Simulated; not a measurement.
# Pr2H6, a composed functional: a self-consistent calculation at fixed positions

Program: an electronic-structure code (development build), plane waves with its own PAW datasets. The cell is a known structure type with other elements put in, at an estimated volume. It was generated, and needn't be a real material.

## Input

Lengths are in Å, energies in eV and positions fractional. Keys for the starting density, mixing and convergence are left out.

```yaml
crystal:
  lattice:
    - [4.30217, 0.0, 0.0]
    - [0.0, 4.30217, 0.0]
    - [0.0, 0.0, 4.30217]
  atoms:
    - { symbol: Pr, position: [0.0, 0.0, 0.0] }
    - { symbol: Pr, position: [0.5, 0.5, 0.5] }
    - { symbol: H, position: [0.25, 0.0, 0.5] }
    - { symbol: H, position: [0.5, 0.75, 0.0] }
    - { symbol: H, position: [0.75, 0.0, 0.5] }
    - { symbol: H, position: [0.5, 0.25, 0.0] }
    - { symbol: H, position: [0.0, 0.5, 0.75] }
    - { symbol: H, position: [0.0, 0.5, 0.25] }
kpoints:
  mp_grid: { grid: [4, 4, 4], shift: [0.5, 0.5, 0.5] }
magnetization:
  spin_polarized: false
scf:
  occupations: { method: fermi_dirac }
  lower_state_search: "off"
hamiltonian:
  pseudopotentials: { kind: paw }
  xc: { exchange: pbe, correlation: lda }
basis:
  ecutwfc: 420
```

## Result

- Free energy: -14105.5257 eV per cell, -1763.1907 eV per atom (its zero depends on the PAW datasets)
- Energy extrapolated to zero smearing: -14105.0883 eV per cell
- Valence electrons: 32
- k-points at the start of the run: 4
- Spin: not polarised

Electrons near each atom are the smooth valence density's integral over a sphere (radii in Å: Pr 1.40, H 0.66). The spheres may overlap, only waves up to 11 Å⁻¹ are summed, and the values aren't ionic charges.

| Atom | Electrons |
|---|---|
| Pr 1 | 10.40 |
| Pr 2 | 10.40 |
| H 3 | 0.70 |
| H 4 | 0.70 |
| H 5 | 0.70 |
| H 6 | 0.70 |
| H 7 | 0.70 |
| H 8 | 0.70 |

Long-wave Fourier components of the smooth valence density, as its integral over the cell times exp(-iG·r), in electrons:

| h k l | d, Å | Re | Im |
|---|---|---|---|
| 0 1 1 | 3.042 | 9.86 | 0.00 |
| 0 1 -1 | 3.042 | 9.86 | 0.00 |
| 1 0 1 | 3.042 | 9.86 | 0.00 |
| 1 0 -1 | 3.042 | 9.86 | 0.00 |
| 1 1 0 | 3.042 | 9.86 | 0.00 |
| 1 -1 0 | 3.042 | 9.86 | 0.00 |
| 0 0 2 | 2.151 | 7.22 | 0.00 |
| 0 2 0 | 2.151 | 7.22 | 0.00 |
| 2 0 0 | 2.151 | 7.22 | 0.00 |
| 0 1 2 | 1.924 | 1.91 | 0.00 |
| 0 1 -2 | 1.924 | 1.91 | 0.00 |
| 0 2 1 | 1.924 | -1.91 | 0.00 |
| 0 2 -1 | 1.924 | -1.91 | 0.00 |
| 1 0 2 | 1.924 | -1.91 | 0.00 |

This state isn't known to be the ground state.
